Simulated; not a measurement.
# SnMnCo2, PBE with spin-orbit coupling: a self-consistent calculation at fixed positions

Program: an electronic-structure code (development build), plane waves with its own PAW datasets. The cell is strained, with displaced atoms. It was generated, and needn't be a real material.

## Input

Lengths are in Å, energies in eV and positions fractional. Keys for the starting density, mixing and convergence are left out.

```yaml
crystal:
  lattice:
    - [-0.01858, 3.102643, 2.939474]
    - [2.986193, 0.019244, 2.90165]
    - [3.06218, 3.140805, -0.056742]
  atoms:
    - { symbol: Sn, position: [0.489641, 0.478041, 0.517967] }
    - { symbol: Mn, position: [0.98075, 0.013051, 0.993061], spin: 4.5, spin_axis: [-0.00435, 0.72593, 0.68775] }
    - { symbol: Co, position: [0.248487, 0.252578, 0.251943], spin: 3, spin_axis: [-0.00435, 0.72593, 0.68775] }
    - { symbol: Co, position: [0.739204, 0.734951, 0.749105], spin: 3, spin_axis: [-0.00435, 0.72593, 0.68775] }
kpoints:
  mp_grid: { grid: [5, 5, 5], shift: [0.0, 0.0, 0.5] }
magnetization:
  noncollinear: true
  spin_orbit: true
scf:
  occupations: { method: gaussian, width: 0.0234 }
hamiltonian:
  pseudopotentials: { kind: paw_fr }
  xc: pbe
basis:
  ecutwfc: 420
```

## Result

- Free energy: -20178.3601 eV per cell, -5044.5900 eV per atom (its zero depends on the PAW datasets)
- Energy extrapolated to zero smearing: -20178.3598 eV per cell
- Valence electrons: 63
- k-points at the start of the run: 125
- Spin: spinor wavefunctions
- Total spin moment of the cell: about (0.1, 4.0, 3.2) μB

Electrons near each atom are the smooth valence density's integral over a sphere (radii in Å: Sn 1.40, Mn 1.40, Co 1.39). The spheres may overlap, only waves up to 11 Å⁻¹ are summed, and the values aren't ionic charges. The spin moments are the program's own, under a smooth weight round each atom that overlaps its neighbours', so an atom can show some of a neighbour's spin and they needn't add up to the total.

| Atom | Electrons | Spin moment (x, y, z), μB |
|---|---|---|
| Sn 1 | 12.60 | 0.00, -0.03, -0.03 |
| Mn 2 | 14.48 | 0.06, 2.35, 1.88 |
| Co 3 | 16.77 | 0.02, 0.76, 0.60 |
| Co 4 | 16.79 | 0.02, 0.75, 0.60 |

Long-wave Fourier components of the smooth valence density, as the integral over the cell of the density times exp(-iG·r), in electrons:

| h k l | d, Å | Re | Im |
|---|---|---|---|
| 0 0 1 | 3.564 | 1.90 | 1.55 |
| 1 0 0 | 3.507 | 1.25 | 0.74 |
| 1 1 1 | 3.474 | 4.66 | 0.29 |
| 0 1 0 | 3.446 | 0.68 | -2.24 |
| 1 0 1 | 3.112 | -6.82 | 0.44 |
| 0 1 1 | 3.032 | -6.64 | -1.11 |
| 1 1 0 | 2.948 | -6.70 | 0.08 |
| 1 1 2 | 2.192 | 34.4 | 2.36 |
| 1 -1 0 | 2.152 | 33.9 | 1.19 |
| 1 0 -1 | 2.148 | 33.9 | 2.48 |
| 0 1 -1 | 2.146 | 33.7 | 1.27 |
| 2 1 1 | 2.134 | 33.3 | 4.74 |
| 1 2 1 | 2.081 | 32.5 | 3.45 |
| 1 0 2 | 1.881 | 3.00 | 2.25 |

This state isn't known to be the ground state.
